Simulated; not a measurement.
# CaPb3, PBE0: a self-consistent calculation at fixed positions

Program: an electronic-structure code (development build), plane waves with its own PAW datasets. The cell is strained, with displaced atoms. It was generated, and needn't be a real material.

## Input

Lengths are in Å, energies in eV and positions fractional. Keys for the starting density, mixing and convergence are left out.

```yaml
crystal:
  lattice:
    - [4.865577, 0.005074, 0.00445]
    - [0.005074, 4.871902, -0.001668]
    - [0.00445, -0.001668, 4.869185]
  atoms:
    - { symbol: Ca, position: [0.043986, 0.980901, 0.00218] }
    - { symbol: Pb, position: [0.020321, 0.52083, 0.518308] }
    - { symbol: Pb, position: [0.508228, 0.051253, 0.536689] }
    - { symbol: Pb, position: [0.541199, 0.492645, 0.955086] }
kpoints:
  mp_grid: { grid: [2, 2, 2], shift: [0, 0, 0] }
magnetization:
  spin_polarized: false
scf:
  occupations: { method: fermi_dirac }
hamiltonian:
  pseudopotentials: { kind: paw }
  xc: pbe0
basis:
  ecutwfc: 420
```

## Result

The hybrid ran on the mesh above. Its free energy and density were then corrected to a 4×4×4 mesh, by adding the change that a PBE run showed between the two meshes.

- Free energy: -37539.8451 eV per cell, -9384.9613 eV per atom (its zero depends on the PAW datasets)
- Valence electrons: 52
- k-points at the start of the run: 8
- Spin: not polarised

Electrons near each atom are the smooth valence density's integral over a sphere (radii in Å: Ca 1.40, Pb 1.40). The spheres may overlap, only waves up to 11 Å⁻¹ are summed, and the values aren't ionic charges.

| Atom | Electrons |
|---|---|
| Ca 1 | 8.39 |
| Pb 2 | 12.06 |
| Pb 3 | 12.06 |
| Pb 4 | 12.07 |

Long-wave Fourier components of the smooth valence density, as its integral over the cell times exp(-iG·r), in electrons:

| h k l | d, Å | Re | Im |
|---|---|---|---|
| 0 1 0 | 4.872 | -3.69 | -1.58 |
| 0 0 1 | 4.869 | -3.26 | 6.59 |
| 1 0 0 | 4.866 | -3.14 | -0.14 |
| 1 1 0 | 3.446 | -1.82 | 2.54 |
| 0 1 -1 | 3.445 | -2.17 | 3.44 |
| 1 0 1 | 3.445 | -2.78 | -2.26 |
| 0 1 1 | 3.443 | -1.04 | 0.34 |
| 1 -1 0 | 3.439 | -2.97 | -7.25 |
| 1 0 -1 | 3.439 | -1.55 | 4.40 |
| 1 1 1 | 2.814 | 24.3 | -6.89 |
| 1 1 -1 | 2.812 | 25.1 | -6.05 |
| 1 -1 1 | 2.812 | 25.6 | -2.74 |
| 1 -1 -1 | 2.807 | 23.6 | -1.66 |
| 0 2 0 | 2.436 | 20.4 | -3.40 |

This state isn't known to be the ground state.
